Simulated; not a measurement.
# MoInO8Rb, r2SCAN: a self-consistent calculation at fixed positions

Program: an electronic-structure code (development build), plane waves with its own PAW datasets. The cell is a crystal's, with a point defect. It was generated, and needn't be a real material.

## Input

Lengths are in Å, energies in eV and positions fractional. Keys for the starting density, mixing and convergence are left out.

```yaml
crystal:
  lattice:
    - [5.880585, 0.068998, 0.134839]
    - [-2.880539, 4.818806, -0.178704]
    - [0.176703, -0.168396, 7.930704]
  atoms:
    - { symbol: Mo, position: [0.621646, 0.302889, 0.718195] }
    - { symbol: In, position: [0.019167, 0.999824, 0.975799] }
    - { symbol: O, position: [0.324959, 0.618254, 0.50027] }
    - { symbol: O, position: [0.644928, 0.298359, 0.500638] }
    - { symbol: Rb, position: [0.973542, 0.973806, 0.509701] }
    - { symbol: O, position: [0.12188, 0.325967, 0.182029] }
    - { symbol: O, position: [0.656117, 0.834414, 0.17098] }
    - { symbol: O, position: [0.206732, 0.870665, 0.193461] }
    - { symbol: O, position: [0.309212, 0.151337, 0.813121] }
    - { symbol: O, position: [0.856493, 0.733248, 0.829118] }
    - { symbol: O, position: [0.838566, 0.167799, 0.817322] }
kpoints:
  mp_grid: { grid: [4, 4, 3], shift: [0.5, 0.5, 0.0] }
magnetization:
  spin_polarized: false
scf:
  occupations: { method: fermi_dirac }
  lower_state_search: "off"
hamiltonian:
  pseudopotentials: { kind: paw }
  xc: r2scan
total_charge: 1
basis:
  ecutwfc: 500
```

## Result

- Free energy: -18384.6446 eV per cell, -1671.3313 eV per atom (its zero depends on the PAW datasets)
- Energy extrapolated to zero smearing: -18384.3187 eV per cell
- Valence electrons: 83
- k-points at the start of the run: 24
- Spin: not polarised

Electrons near each atom are the smooth valence density's integral over a sphere (radii in Å: Mo 1.40, In 1.40, O 0.95, Rb 1.40). The spheres may overlap, only waves up to 11 Å⁻¹ are summed, and the values aren't ionic charges.

| Atom | Electrons |
|---|---|
| Mo 1 | 13.40 |
| In 2 | 12.18 |
| O 3 | 5.08 |
| O 4 | 5.63 |
| Rb 5 | 7.45 |
| O 6 | 5.14 |
| O 7 | 5.10 |
| O 8 | 5.11 |
| O 9 | 5.83 |
| O 10 | 5.72 |
| O 11 | 5.53 |

Long-wave Fourier components of the smooth valence density, as its integral over the cell times exp(-iG·r), in electrons:

| h k l | d, Å | Re | Im |
|---|---|---|---|
| 0 0 1 | 7.918 | 4.21 | 14.3 |
| 1 0 0 | 5.082 | 9.74 | 6.24 |
| 1 -1 0 | 4.969 | 12.8 | -8.33 |
| 0 1 0 | 4.849 | 16.5 | -10.4 |
| 1 -1 1 | 4.331 | 27.4 | 1.79 |
| 1 0 1 | 4.309 | -0.93 | -5.75 |
| 1 0 -1 | 4.246 | 26.5 | 1.33 |
| 0 1 -1 | 4.220 | -2.74 | 2.92 |
| 1 -1 -1 | 4.096 | -5.02 | 0.41 |
| 0 1 1 | 4.055 | 27.8 | 2.87 |
| 0 0 2 | 3.959 | -3.91 | -0.86 |
| 1 -1 2 | 3.194 | 12.8 | 10.9 |
| 1 0 2 | 3.148 | 5.99 | 2.00 |
| 0 1 -2 | 3.137 | 2.97 | 3.42 |

This state isn't known to be the ground state.
